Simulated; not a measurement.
# Sr2Ag3S2O2, LDA: a self-consistent calculation at fixed positions

Program: an electronic-structure code (development build), plane waves with its own PAW datasets. The cell is a known structure type with other elements put in, at an estimated volume. It was generated, and needn't be a real material.

## Input

Lengths are in Å, energies in eV and positions fractional. Keys for the starting density, mixing and convergence are left out.

```yaml
crystal:
  lattice:
    - [0.0, 4.042034, 0.0]
    - [4.042034, 0.0, 0.0]
    - [2.021017, 2.021017, -9.392315]
  atoms:
    - { symbol: Sr, position: [0.5921, 0.5921, 0.8158] }
    - { symbol: Sr, position: [0.4079, 0.4079, 0.1842] }
    - { symbol: Ag, position: [0.0, 0.0, 0.0] }
    - { symbol: S, position: [0.171, 0.171, 0.658] }
    - { symbol: S, position: [0.829, 0.829, 0.342] }
    - { symbol: Ag, position: [0.25, 0.75, 0.5] }
    - { symbol: Ag, position: [0.75, 0.25, 0.5] }
    - { symbol: O, position: [0.0, 0.5, 0.0] }
    - { symbol: O, position: [0.5, 0.0, 0.0] }
kpoints:
  mp_grid: { grid: [5, 5, 2], shift: [0.5, 0.5, 0.5] }
magnetization:
  spin_polarized: false
scf:
  occupations: { method: cold, width: 0.0746 }
  lower_state_search: "off"
hamiltonian:
  pseudopotentials: { kind: paw }
  xc: lda
basis:
  ecutwfc: 420
```

## Result

- Free energy: -32118.3875 eV per cell, -3568.7097 eV per atom (its zero depends on the PAW datasets)
- Energy extrapolated to zero smearing: -32118.3870 eV per cell
- Valence electrons: 101
- k-points at the start of the run: 15
- Spin: not polarised

Electrons near each atom are the smooth valence density's integral over a sphere (radii in Å: Sr 1.40, Ag 1.40, S 1.32, O 0.95). The spheres may overlap, only waves up to 11 Å⁻¹ are summed, and the values aren't ionic charges.

| Atom | Electrons |
|---|---|
| Sr 1 | 8.05 |
| Sr 2 | 8.05 |
| Ag 3 | 18.60 |
| S 4 | 5.43 |
| S 5 | 5.43 |
| Ag 6 | 18.30 |
| Ag 7 | 18.30 |
| O 8 | 5.66 |
| O 9 | 5.66 |

Long-wave Fourier components of the smooth valence density, as its integral over the cell times exp(-iG·r), in electrons:

| h k l | d, Å | Re | Im |
|---|---|---|---|
| 0 0 1 | 9.392 | -5.19 | 0.00 |
| 0 0 2 | 4.696 | 45.5 | 0.00 |
| 0 1 0 | 3.952 | 8.16 | 0.00 |
| 0 1 1 | 3.952 | 8.16 | 0.00 |
| 1 0 0 | 3.952 | 8.16 | 0.00 |
| 1 0 1 | 3.952 | 8.16 | 0.00 |
| 0 1 2 | 3.396 | 8.95 | 0.00 |
| 0 1 -1 | 3.396 | 8.95 | 0.00 |
| 1 0 2 | 3.396 | 8.95 | 0.00 |
| 1 0 -1 | 3.396 | 8.95 | 0.00 |
| 0 0 3 | 3.131 | -7.50 | 0.00 |
| 1 1 1 | 2.858 | -7.38 | 0.00 |
| 1 -1 0 | 2.858 | -7.38 | 0.00 |
| 0 1 3 | 2.752 | 22.4 | 0.00 |

This state isn't known to be the ground state.
